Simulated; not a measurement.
# SiLiGa, PBE with spin-orbit coupling: a self-consistent calculation at fixed positions

Program: an electronic-structure code (development build), plane waves with its own PAW datasets. The cell is strained, with displaced atoms. It was generated, and needn't be a real material.

## Input

Lengths are in Å, energies in eV and positions fractional. Keys for the starting density, mixing and convergence are left out.

```yaml
crystal:
  lattice:
    - [-0.14219, 3.081393, 3.079512]
    - [2.964609, -0.003968, 2.941289]
    - [3.022191, 3.000753, -0.06155]
  atoms:
    - { symbol: Si, position: [0.479897, 0.563649, 0.548573] }
    - { symbol: Li, position: [0.974684, 0.810028, 0.138749] }
    - { symbol: Ga, position: [0.262472, 0.133286, 0.406047] }
kpoints:
  mp_grid: { grid: [5, 5, 5], shift: [0.0, 0.0, 0.0] }
magnetization:
  noncollinear: true
  spin_orbit: true
scf:
  occupations: { method: fermi_dirac, width: 0.1106 }
hamiltonian:
  pseudopotentials: { kind: paw_fr }
  xc: pbe
basis:
  ecutwfc: 420
```

## Result

- Free energy: -4621.8886 eV per cell, -1540.6295 eV per atom (its zero depends on the PAW datasets)
- Energy extrapolated to zero smearing: -4621.8677 eV per cell
- Valence electrons: 20
- k-points at the start of the run: 63
- Spin: spinor wavefunctions, with every site's spin moment under 0.01 μB

Electrons near each atom are the smooth valence density's integral over a sphere (radii in Å: Si 1.40, Li 1.40, Ga 1.40). The spheres may overlap, only waves up to 11 Å⁻¹ are summed, and the values aren't ionic charges.

| Atom | Electrons |
|---|---|
| Si 1 | 3.52 |
| Li 2 | 2.95 |
| Ga 3 | 12.35 |

Long-wave Fourier components of the smooth valence density, as the integral over the cell of the density times exp(-iG·r), in electrons:

| h k l | d, Å | Re | Im |
|---|---|---|---|
| 1 0 0 | 3.660 | -0.46 | -9.87 |
| 0 0 1 | 3.533 | -8.43 | -6.56 |
| 0 1 0 | 3.446 | 5.79 | -4.69 |
| 1 1 1 | 3.440 | 3.60 | 11.0 |
| 0 1 1 | 3.059 | -6.28 | 2.11 |
| 1 0 1 | 3.042 | -1.97 | 6.58 |
| 1 1 0 | 3.036 | -5.85 | -4.08 |
| 1 0 -1 | 2.228 | 5.63 | 7.29 |
| 1 -1 0 | 2.186 | 5.86 | -6.57 |
| 2 1 1 | 2.175 | 8.19 | -2.07 |
| 1 1 2 | 2.129 | 3.46 | -7.77 |
| 0 1 -1 | 2.123 | -1.74 | 8.36 |
| 1 2 1 | 2.088 | 6.20 | 4.33 |
| 1 -1 -1 | 1.895 | 0.40 | 6.31 |

This state isn't known to be the ground state.
